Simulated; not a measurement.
# Ca2Ni2Ge2C2, RPBE: a self-consistent calculation at fixed positions

Program: an electronic-structure code (development build), plane waves with its own PAW datasets. The cell is a known structure type with other elements put in, at an estimated volume. It was generated, and needn't be a real material.

## Input

Lengths are in Å, energies in eV and positions fractional. Keys for the starting density, mixing and convergence are left out.

```yaml
crystal:
  lattice:
    - [4.063918, 0.0, 0.0]
    - [0.0, 4.063918, 0.0]
    - [0.0, 0.0, 7.884641]
  atoms:
    - { symbol: Ca, position: [0.25, 0.25, 0.15473] }
    - { symbol: Ca, position: [0.75, 0.75, 0.84527] }
    - { symbol: Ni, position: [0.75, 0.25, 0.5] }
    - { symbol: Ni, position: [0.25, 0.75, 0.5] }
    - { symbol: Ge, position: [0.25, 0.25, 0.65441] }
    - { symbol: Ge, position: [0.75, 0.75, 0.34559] }
    - { symbol: C, position: [0.75, 0.25, 0.0] }
    - { symbol: C, position: [0.25, 0.75, 0.0] }
kpoints:
  mp_grid: { grid: [5, 5, 3], shift: [0.0, 0.0, 0.5] }
magnetization:
  spin_polarized: false
scf:
  occupations: { method: fermi_dirac }
  lower_state_search: "off"
hamiltonian:
  pseudopotentials: { kind: paw }
  xc: rpbe
basis:
  ecutwfc: 420
```

## Result

- Free energy: -24432.5256 eV per cell, -3054.0657 eV per atom (its zero depends on the PAW datasets)
- Energy extrapolated to zero smearing: -24432.4357 eV per cell
- Valence electrons: 92
- k-points at the start of the run: 12
- Spin: not polarised

Electrons near each atom are the smooth valence density's integral over a sphere (radii in Å: Ca 1.40, Ni 1.38, Ge 1.40, C 1.06). The spheres may overlap, only waves up to 11 Å⁻¹ are summed, and the values aren't ionic charges.

| Atom | Electrons |
|---|---|
| Ca 1 | 8.73 |
| Ca 2 | 8.73 |
| Ni 3 | 17.69 |
| Ni 4 | 17.69 |
| Ge 5 | 13.00 |
| Ge 6 | 13.00 |
| C 7 | 3.35 |
| C 8 | 3.35 |

Long-wave Fourier components of the smooth valence density, as its integral over the cell times exp(-iG·r), in electrons:

| h k l | d, Å | Re | Im |
|---|---|---|---|
| 0 0 1 | 7.885 | -31.5 | 0.00 |
| 0 0 2 | 3.942 | 23.3 | 0.00 |
| 0 1 1 | 3.612 | 6.72 | 0.00 |
| 0 1 -1 | 3.612 | -6.72 | 0.00 |
| 1 0 1 | 3.612 | 6.72 | 0.00 |
| 1 0 -1 | 3.612 | -6.72 | 0.00 |
| 1 1 0 | 2.874 | 1.43 | 0.00 |
| 1 -1 0 | 2.874 | -1.43 | 0.00 |
| 0 1 2 | 2.830 | -27.4 | 0.00 |
| 0 1 -2 | 2.830 | 27.4 | 0.00 |
| 1 0 2 | 2.830 | -27.4 | 0.00 |
| 1 0 -2 | 2.830 | 27.4 | 0.00 |
| 1 1 1 | 2.700 | -17.3 | 0.00 |
| 1 1 -1 | 2.700 | -17.3 | 0.00 |

This state isn't known to be the ground state.
